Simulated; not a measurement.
# Ge6Tm10, r2SCAN: a self-consistent calculation at fixed positions

Program: an electronic-structure code (development build), plane waves with its own PAW datasets. The cell is a known structure type with other elements put in, at an estimated volume. It was generated, and needn't be a real material.

## Input

Lengths are in Å, energies in eV and positions fractional. Keys for the starting density, mixing and convergence are left out.

```yaml
crystal:
  lattice:
    - [8.507365, 0.0, 0.0]
    - [-4.253682, 7.367596, 0.0]
    - [0.0, 0.0, 5.764588]
  atoms:
    - { symbol: Ge, position: [0.6, 0.0, 0.25] }
    - { symbol: Ge, position: [0.6, 0.6, 0.75] }
    - { symbol: Ge, position: [0.0, 0.6, 0.25] }
    - { symbol: Ge, position: [0.4, 0.0, 0.75] }
    - { symbol: Ge, position: [0.4, 0.4, 0.25] }
    - { symbol: Ge, position: [0.0, 0.4, 0.75] }
    - { symbol: Tm, position: [0.3333, 0.6667, 0.0] }
    - { symbol: Tm, position: [0.6666, 0.3333, 0.5] }
    - { symbol: Tm, position: [0.6667, 0.3333, 0.0] }
    - { symbol: Tm, position: [0.3334, 0.6667, 0.5] }
    - { symbol: Tm, position: [0.23, 0.0, 0.25] }
    - { symbol: Tm, position: [0.23, 0.23, 0.75] }
    - { symbol: Tm, position: [0.0, 0.23, 0.25] }
    - { symbol: Tm, position: [0.77, 0.0, 0.75] }
    - { symbol: Tm, position: [0.77, 0.77, 0.25] }
    - { symbol: Tm, position: [0.0, 0.77, 0.75] }
kpoints:
  mp_grid: { grid: [3, 3, 3], shift: [0.0, 0.0, 0.0] }
magnetization:
  spin_polarized: false
scf:
  occupations: { method: fermi_dirac, width: 0.0233 }
hamiltonian:
  pseudopotentials: { kind: paw }
  xc: r2scan
basis:
  ecutwfc: 500
```

## Result

- Free energy: -155046.0009 eV per cell, -9690.3751 eV per atom (its zero depends on the PAW datasets)
- Energy extrapolated to zero smearing: -155045.8679 eV per cell
- Valence electrons: 314
- k-points at the start of the run: 10
- Spin: not polarised

Electrons near each atom are the smooth valence density's integral over a sphere (radii in Å: Ge 1.40, Tm 1.40). The spheres may overlap, only waves up to 11 Å⁻¹ are summed, and the values aren't ionic charges.

| Atom | Electrons |
|---|---|
| Ge 1 | 13.08 |
| Ge 2 | 13.08 |
| Ge 3 | 13.08 |
| Ge 4 | 13.08 |
| Ge 5 | 13.08 |
| Ge 6 | 13.08 |
| Tm 7 | 21.00 |
| Tm 8 | 21.00 |
| Tm 9 | 21.00 |
| Tm 10 | 21.00 |
| Tm 11 | 20.91 |
| Tm 12 | 20.91 |
| Tm 13 | 20.91 |
| Tm 14 | 20.91 |
| Tm 15 | 20.91 |
| Tm 16 | 20.91 |

Long-wave Fourier components of the smooth valence density, as its integral over the cell times exp(-iG·r), in electrons:

| h k l | d, Å | Re | Im |
|---|---|---|---|
| 0 1 0 | 7.368 | -5.49 | 0.00 |
| 1 -1 0 | 7.368 | -5.52 | 0.00 |
| 1 0 0 | 7.368 | -5.52 | 0.00 |
| 1 0 1 | 4.540 | 0.02 | 0.00 |
| 1 0 -1 | 4.540 | 0.02 | 0.00 |
| 1 -1 1 | 4.540 | -0.02 | 0.00 |
| 1 -1 -1 | 4.540 | -0.02 | 0.00 |
| 1 -2 0 | 4.254 | 17.6 | 0.00 |
| 1 1 0 | 4.254 | 17.6 | 0.00 |
| 2 -1 0 | 4.254 | 17.6 | 0.00 |
| 0 2 0 | 3.684 | -32.8 | 0.00 |
| 2 -2 0 | 3.684 | -32.7 | 0.00 |
| 2 0 0 | 3.684 | -32.7 | 0.00 |
| 1 -2 1 | 3.423 | -14.0 | 0.00 |

This state isn't known to be the ground state.
